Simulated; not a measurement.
# Ge2Br6Rb2, PBE: a self-consistent calculation at fixed positions

Program: an electronic-structure code (development build), plane waves with its own PAW datasets. The cell is a known structure type with other elements put in, then strained and with its atoms displaced. It was generated, and needn't be a real material.

## Input

Lengths are in Å, energies in eV and positions fractional. Keys for the starting density, mixing and convergence are left out.

```yaml
crystal:
  lattice:
    - [8.529765, -0.068378, 0.211729]
    - [-0.059415, 7.179754, -0.038935]
    - [-1.594894, -0.017253, 5.936465]
  atoms:
    - { symbol: Ge, position: [0.121629, 0.248608, 0.039491] }
    - { symbol: Ge, position: [0.856388, 0.752761, 0.909476] }
    - { symbol: Br, position: [0.129484, 0.252994, 0.671267] }
    - { symbol: Br, position: [0.870092, 0.73043, 0.329285] }
    - { symbol: Br, position: [0.319586, 0.99492, 0.205503] }
    - { symbol: Br, position: [0.703605, 0.51031, 0.845851] }
    - { symbol: Br, position: [0.670869, 0.992439, 0.801988] }
    - { symbol: Br, position: [0.30675, 0.495172, 0.19248] }
    - { symbol: Rb, position: [0.70815, 0.252963, 0.352921] }
    - { symbol: Rb, position: [0.300485, 0.713852, 0.722633] }
kpoints:
  mp_grid: { grid: [2, 3, 3], shift: [0.5, 0.0, 0.5] }
magnetization:
  spin_polarized: false
scf:
  occupations: { method: cold, width: 0.1703 }
  lower_state_search: "off"
hamiltonian:
  pseudopotentials: { kind: paw }
  xc: pbe
basis:
  ecutwfc: 420
```

## Result

- Free energy: -31833.2847 eV per cell, -3183.3285 eV per atom (its zero depends on the PAW datasets)
- Energy extrapolated to zero smearing: -31833.2847 eV per cell
- Valence electrons: 88
- k-points at the start of the run: 9
- Spin: not polarised

Electrons near each atom are the smooth valence density's integral over a sphere (radii in Å: Ge 1.40, Br 1.40, Rb 1.40). The spheres may overlap, only waves up to 11 Å⁻¹ are summed, and the values aren't ionic charges.

| Atom | Electrons |
|---|---|
| Ge 1 | 12.88 |
| Ge 2 | 13.10 |
| Br 3 | 6.17 |
| Br 4 | 6.08 |
| Br 5 | 6.09 |
| Br 6 | 6.30 |
| Br 7 | 6.14 |
| Br 8 | 6.14 |
| Rb 9 | 7.44 |
| Rb 10 | 7.44 |

Long-wave Fourier components of the smooth valence density, as the integral over the cell of the density times exp(-iG·r), in electrons:

| h k l | d, Å | Re | Im |
|---|---|---|---|
| 1 0 0 | 8.291 | 12.1 | 1.26 |
| 0 1 0 | 7.179 | -2.24 | 0.56 |
| 0 0 1 | 5.974 | 20.2 | 4.06 |
| 1 0 -1 | 5.500 | 16.7 | -3.19 |
| 1 -1 0 | 5.477 | 12.2 | 2.49 |
| 1 1 0 | 5.379 | -14.7 | -0.98 |
| 0 1 -1 | 4.615 | 11.2 | 1.71 |
| 0 1 1 | 4.569 | -12.4 | 1.19 |
| 1 0 1 | 4.382 | 3.18 | -0.13 |
| 1 -1 -1 | 4.372 | 21.9 | -0.54 |
| 1 1 -1 | 4.360 | -16.9 | -1.17 |
| 2 0 0 | 4.146 | -24.3 | 0.49 |
| 2 0 -1 | 3.858 | -6.45 | 0.41 |
| 1 -1 1 | 3.769 | 11.8 | 4.34 |

This state isn't known to be the ground state.
